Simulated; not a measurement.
# SrCoO3F, r2SCAN: a self-consistent calculation at fixed positions

Program: an electronic-structure code (development build), plane waves with its own PAW datasets. The cell is a crystal's, with a point defect. It was generated, and needn't be a real material.

## Input

Lengths are in Å, energies in eV and positions fractional. Keys for the starting density, mixing and convergence are left out.

```yaml
crystal:
  lattice:
    - [3.94927, -0.03884, -0.021731]
    - [-0.03884, 4.014452, -0.000623]
    - [-0.021731, -0.000623, 4.028223]
  atoms:
    - { symbol: Sr, position: [0.983144, 0.003685, 0.984592] }
    - { symbol: Co, position: [0.50579, 0.491848, 0.501179] }
    - { symbol: O, position: [0.474608, 0.486232, 0.021738] }
    - { symbol: O, position: [0.996105, 0.514518, 0.489851] }
    - { symbol: O, position: [0.49107, 0.021561, 0.496073] }
    - { symbol: F, position: [0.131555, 0.278577, 0.494987] }
kpoints:
  mp_grid: { grid: [5, 5, 5], shift: [0.0, 0.5, 0.0] }
magnetization:
  spin_polarized: false
scf:
  occupations: { method: fermi_dirac, width: 0.0276 }
  lower_state_search: "off"
hamiltonian:
  pseudopotentials: { kind: paw }
  xc: r2scan
basis:
  ecutwfc: 500
```

## Result

- Free energy: -11191.9029 eV per cell, -1865.3171 eV per atom (its zero depends on the PAW datasets)
- Energy extrapolated to zero smearing: -11191.9024 eV per cell
- Valence electrons: 52
- k-points at the start of the run: 63
- Spin: not polarised

Electrons near each atom are the smooth valence density's integral over a sphere (radii in Å: Sr 1.40, Co 1.39, O 0.95, F 0.96). The spheres may overlap, only waves up to 11 Å⁻¹ are summed, and the values aren't ionic charges.

| Atom | Electrons |
|---|---|
| Sr 1 | 8.05 |
| Co 2 | 17.97 |
| O 3 | 5.66 |
| O 4 | 6.85 |
| O 5 | 5.72 |
| F 6 | 7.82 |

Long-wave Fourier components of the smooth valence density, as its integral over the cell times exp(-iG·r), in electrons:

| h k l | d, Å | Re | Im |
|---|---|---|---|
| 0 0 1 | 4.028 | -18.7 | -0.65 |
| 0 1 0 | 4.014 | -13.8 | -7.24 |
| 1 0 0 | 3.949 | -9.33 | -4.10 |
| 0 1 -1 | 2.844 | 13.0 | 4.15 |
| 1 -1 0 | 2.843 | 15.3 | 2.33 |
| 0 1 1 | 2.843 | 12.6 | 6.40 |
| 1 0 -1 | 2.835 | 9.07 | 2.48 |
| 1 0 1 | 2.804 | 8.47 | 3.75 |
| 1 1 0 | 2.788 | 7.70 | -0.45 |
| 1 -1 -1 | 2.331 | 0.41 | -0.77 |
| 1 -1 1 | 2.314 | 0.47 | -0.53 |
| 1 1 -1 | 2.301 | 6.60 | 2.44 |
| 1 1 1 | 2.284 | 6.59 | 3.08 |
| 0 0 2 | 2.014 | 24.7 | 0.23 |

This state isn't known to be the ground state.
